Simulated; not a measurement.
# PbF6Cs2, r2SCAN: a self-consistent calculation at fixed positions

Program: an electronic-structure code (development build), plane waves with its own PAW datasets. The cell is a known structure type with other elements put in, then strained and with its atoms displaced. It was generated, and needn't be a real material.

## Input

Lengths are in Å, energies in eV and positions fractional. Keys for the starting density, mixing and convergence are left out.

```yaml
crystal:
  lattice:
    - [3.080958, 5.616085, -0.058107]
    - [-2.977063, 5.556101, 0.125699]
    - [-0.144702, 0.030722, 5.002936]
  atoms:
    - { symbol: Pb, position: [0.991289, 0.008422, 0.991023] }
    - { symbol: F, position: [0.303356, 0.842952, 0.227401] }
    - { symbol: F, position: [0.854137, 0.312547, 0.218415] }
    - { symbol: F, position: [0.84571, 0.836971, 0.225656] }
    - { symbol: F, position: [0.15115, 0.162508, 0.783757] }
    - { symbol: F, position: [0.152536, 0.680484, 0.784839] }
    - { symbol: F, position: [0.685324, 0.165152, 0.773814] }
    - { symbol: Cs, position: [0.327201, 0.337134, 0.297575] }
    - { symbol: Cs, position: [0.669821, 0.666576, 0.713176] }
kpoints:
  mp_grid: { grid: [4, 4, 4], shift: [0.0, 0.0, 0.5] }
magnetization:
  spin_polarized: false
scf:
  occupations: { method: fermi_dirac }
  lower_state_search: "off"
hamiltonian:
  pseudopotentials: { kind: paw }
  xc: r2scan
total_charge: -1
basis:
  ecutwfc: 500
```

## Result

- Free energy: -28149.7313 eV per cell, -3127.7479 eV per atom (its zero depends on the PAW datasets)
- Energy extrapolated to zero smearing: -28149.6781 eV per cell
- Valence electrons: 75
- k-points at the start of the run: 32
- Spin: not polarised

Electrons near each atom are the smooth valence density's integral over a sphere (radii in Å: Pb 1.40, F 0.96, Cs 1.40). The spheres may overlap, only waves up to 11 Å⁻¹ are summed, and the values aren't ionic charges.

| Atom | Electrons |
|---|---|
| Pb 1 | 12.75 |
| F 2 | 6.78 |
| F 3 | 6.78 |
| F 4 | 6.76 |
| F 5 | 6.78 |
| F 6 | 6.76 |
| F 7 | 6.82 |
| Cs 8 | 6.73 |
| Cs 9 | 6.73 |

Long-wave Fourier components of the smooth valence density, as its integral over the cell times exp(-iG·r), in electrons:

| h k l | d, Å | Re | Im |
|---|---|---|---|
| 1 1 0 | 5.585 | 14.0 | 0.07 |
| 1 0 0 | 5.364 | 15.8 | 0.26 |
| 0 1 0 | 5.276 | 13.3 | -0.75 |
| 0 0 1 | 4.996 | 14.5 | 0.56 |
| 1 1 1 | 3.748 | 9.63 | 0.08 |
| 1 0 -1 | 3.743 | 11.2 | 0.51 |
| 0 1 1 | 3.737 | 13.6 | -0.49 |
| 1 1 -1 | 3.700 | 13.4 | -0.88 |
| 1 0 1 | 3.574 | 12.9 | 0.19 |
| 0 1 -1 | 3.527 | 7.83 | -0.51 |
| 2 1 0 | 3.199 | 3.80 | -0.47 |
| 1 2 0 | 3.143 | 3.08 | -1.05 |
| 1 -1 0 | 3.025 | 2.90 | 0.82 |
| 2 2 0 | 2.792 | -11.1 | -0.20 |

This state isn't known to be the ground state.
